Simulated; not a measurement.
# As2Ru2Ba2, PBE: a self-consistent calculation at fixed positions

Program: an electronic-structure code (development build), plane waves with its own PAW datasets. The cell is a known structure type with other elements put in, then strained and with its atoms displaced. It was generated, and needn't be a real material.

## Input

Lengths are in Å, energies in eV and positions fractional. Keys for the starting density, mixing and convergence are left out.

```yaml
crystal:
  lattice:
    - [4.529393, -0.174283, -0.044896]
    - [-2.41563, 3.819762, -0.002074]
    - [-0.086581, -0.054605, 8.89248]
  atoms:
    - { symbol: As, position: [0.32669, 0.656744, 0.247997] }
    - { symbol: As, position: [0.700184, 0.367405, 0.7491] }
    - { symbol: Ru, position: [0.349534, 0.672407, 0.749293] }
    - { symbol: Ru, position: [0.657815, 0.328766, 0.247414] }
    - { symbol: Ba, position: [0.985426, 0.007269, 0.003995] }
    - { symbol: Ba, position: [0.004221, 0.007706, 0.504662] }
kpoints:
  mp_grid: { grid: [5, 5, 2], shift: [0.5, 0.0, 0.5] }
magnetization:
  spin_polarized: false
scf:
  occupations: { method: fermi_dirac }
  lower_state_search: "off"
hamiltonian:
  pseudopotentials: { kind: paw }
  xc: pbe
basis:
  ecutwfc: 420
```

## Result

- Free energy: -33370.6826 eV per cell, -5561.7804 eV per atom (its zero depends on the PAW datasets)
- Energy extrapolated to zero smearing: -33370.5994 eV per cell
- Valence electrons: 82
- k-points at the start of the run: 25
- Spin: not polarised

Electrons near each atom are the smooth valence density's integral over a sphere (radii in Å: As 1.40, Ru 1.40, Ba 1.40). The spheres may overlap, only waves up to 11 Å⁻¹ are summed, and the values aren't ionic charges.

| Atom | Electrons |
|---|---|
| As 1 | 14.18 |
| As 2 | 14.18 |
| Ru 3 | 15.06 |
| Ru 4 | 15.05 |
| Ba 5 | 7.44 |
| Ba 6 | 7.43 |

Long-wave Fourier components of the smooth valence density, as its integral over the cell times exp(-iG·r), in electrons:

| h k l | d, Å | Re | Im |
|---|---|---|---|
| 0 0 1 | 8.890 | 0.28 | 0.04 |
| 0 0 2 | 4.445 | -38.0 | -1.62 |
| 1 -1 0 | 4.006 | -12.1 | 1.15 |
| 1 0 0 | 3.734 | -12.1 | 1.35 |
| 0 1 0 | 3.724 | -15.1 | 0.64 |
| 1 -1 -1 | 3.667 | 0.25 | 0.27 |
| 1 -1 1 | 3.638 | -0.51 | 0.75 |
| 1 0 -1 | 3.473 | 2.01 | -0.79 |
| 0 1 -1 | 3.452 | 1.90 | 1.20 |
| 0 1 1 | 3.418 | -2.04 | -1.25 |
| 1 0 1 | 3.414 | -2.30 | 1.82 |
| 1 -1 -2 | 2.992 | 25.5 | 0.27 |
| 0 0 3 | 2.963 | -0.54 | 0.02 |
| 1 -1 2 | 2.960 | 25.1 | 0.27 |

This state isn't known to be the ground state.
